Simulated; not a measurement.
# Ho2Si3Co2, PBE: a self-consistent calculation at fixed positions

Program: an electronic-structure code (development build), plane waves with its own PAW datasets. The cell is a crystal's, with a point defect. It was generated, and needn't be a real material.

## Input

Lengths are in Å, energies in eV and positions fractional. Keys for the starting density, mixing and convergence are left out.

```yaml
crystal:
  lattice:
    - [4.045421, 0.005013, -0.007875]
    - [2.012477, -8.252857, -0.021234]
    - [0.007799, -0.008392, -3.9939]
  atoms:
    - { symbol: Ho, position: [0.111544, 0.774748, 0.737348] }
    - { symbol: Ho, position: [0.893254, 0.213141, 0.245237] }
    - { symbol: Si, position: [0.748075, 0.511185, 0.762119] }
    - { symbol: Si, position: [0.451893, 0.09056, 0.76478] }
    - { symbol: Si, position: [0.559476, 0.909178, 0.252382] }
    - { symbol: Co, position: [0.684992, 0.618268, 0.263165] }
    - { symbol: Co, position: [0.293956, 0.369689, 0.759213] }
kpoints:
  mp_grid: { grid: [5, 2, 5], shift: [0.0, 0.0, 0.0] }
magnetization:
  spin_polarized: false
scf:
  occupations: { method: fermi_dirac }
  lower_state_search: "off"
hamiltonian:
  pseudopotentials: { kind: paw }
  xc: pbe
basis:
  ecutwfc: 420
```

## Result

- Free energy: -34796.5682 eV per cell, -4970.9383 eV per atom (its zero depends on the PAW datasets)
- Energy extrapolated to zero smearing: -34795.8294 eV per cell
- Valence electrons: 88
- k-points at the start of the run: 26
- Spin: not polarised

Electrons near each atom are the smooth valence density's integral over a sphere (radii in Å: Ho 1.40, Si 1.40, Co 1.39). The spheres may overlap, only waves up to 11 Å⁻¹ are summed, and the values aren't ionic charges.

| Atom | Electrons |
|---|---|
| Ho 1 | 18.94 |
| Ho 2 | 18.93 |
| Si 3 | 3.84 |
| Si 4 | 3.44 |
| Si 5 | 3.40 |
| Co 6 | 16.82 |
| Co 7 | 16.66 |

Long-wave Fourier components of the smooth valence density, as its integral over the cell times exp(-iG·r), in electrons:

| h k l | d, Å | Re | Im |
|---|---|---|---|
| 0 1 0 | 8.255 | -13.3 | -0.35 |
| 0 2 0 | 4.128 | -25.9 | -2.59 |
| 0 0 1 | 3.994 | -0.83 | 1.94 |
| 1 0 0 | 3.931 | 11.4 | 1.06 |
| 1 1 0 | 3.927 | 8.59 | -2.48 |
| 0 1 1 | 3.601 | -8.49 | -5.15 |
| 0 1 -1 | 3.589 | 8.87 | -1.04 |
| 1 -1 0 | 3.263 | 8.72 | 0.14 |
| 1 2 0 | 3.256 | 9.20 | 4.06 |
| 0 2 1 | 2.876 | -31.9 | -0.58 |
| 0 2 -1 | 2.864 | 33.1 | 2.84 |
| 1 1 1 | 2.807 | -38.3 | -2.14 |
| 1 0 1 | 2.806 | 38.5 | 0.55 |
| 1 0 -1 | 2.798 | -39.1 | -1.88 |

This state isn't known to be the ground state.
